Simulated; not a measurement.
# Pd5Sr, r2SCAN: a self-consistent calculation at fixed positions

Program: an electronic-structure code (development build), plane waves with its own PAW datasets. The cell matches entry 1523822 of the Crystallography Open Database, at 0.984 times its volume per atom.

## Input

Lengths are in Å, energies in eV and positions fractional. Keys for the starting density, mixing and convergence are left out.

```yaml
crystal:
  lattice:
    - [2.690563, 4.660188, 0.0]
    - [-2.690563, 4.660188, 0.0]
    - [0.0, 0.0, 4.391619]
  atoms:
    - { symbol: Pd, position: [0.3333, 0.3334, 0.0] }
    - { symbol: Pd, position: [0.6666, 0.6667, 0.0] }
    - { symbol: Pd, position: [0.5, 0.5, 0.5] }
    - { symbol: Pd, position: [0.5, 0.0, 0.5] }
    - { symbol: Pd, position: [0.0, 0.5, 0.5] }
    - { symbol: Sr, position: [0.0, 0.0, 0.0] }
kpoints:
  mp_grid: { grid: [4, 4, 4], shift: [0.0, 0.0, 0.5] }
magnetization:
  spin_polarized: false
scf:
  occupations: { method: fermi_dirac, width: 0.0144 }
  lower_state_search: "off"
hamiltonian:
  pseudopotentials: { kind: paw }
  xc: r2scan
basis:
  ecutwfc: 500
```

## Result

- Free energy: -38486.0425 eV per cell, -6414.3404 eV per atom (its zero depends on the PAW datasets)
- Energy extrapolated to zero smearing: -38486.0364 eV per cell
- Valence electrons: 100
- k-points at the start of the run: 14
- Spin: not polarised

Electrons near each atom are the smooth valence density's integral over a sphere (radii in Å: Pd 1.40, Sr 1.40). The spheres may overlap, only waves up to 11 Å⁻¹ are summed, and the values aren't ionic charges.

| Atom | Electrons |
|---|---|
| Pd 1 | 17.38 |
| Pd 2 | 17.38 |
| Pd 3 | 17.40 |
| Pd 4 | 17.40 |
| Pd 5 | 17.40 |
| Sr 6 | 8.07 |

Long-wave Fourier components of the smooth valence density, as its integral over the cell times exp(-iG·r), in electrons:

| h k l | d, Å | Re | Im |
|---|---|---|---|
| 0 1 0 | 4.660 | -23.0 | 0.00 |
| 1 0 0 | 4.660 | -23.0 | 0.00 |
| 1 1 0 | 4.660 | -23.0 | 0.00 |
| 0 0 1 | 4.392 | -7.90 | 0.00 |
| 0 1 1 | 3.196 | 4.93 | 0.00 |
| 0 1 -1 | 3.196 | 4.93 | 0.00 |
| 1 0 1 | 3.196 | 4.93 | 0.00 |
| 1 0 -1 | 3.196 | 4.93 | 0.00 |
| 1 1 1 | 3.196 | 4.93 | 0.00 |
| 1 1 -1 | 3.196 | 4.93 | 0.00 |
| 1 -1 0 | 2.691 | 14.5 | 0.01 |
| 1 2 0 | 2.691 | 14.5 | -0.01 |
| 2 1 0 | 2.691 | 14.5 | 0.01 |
| 0 2 0 | 2.330 | 21.3 | 0.01 |

This state isn't known to be the ground state.
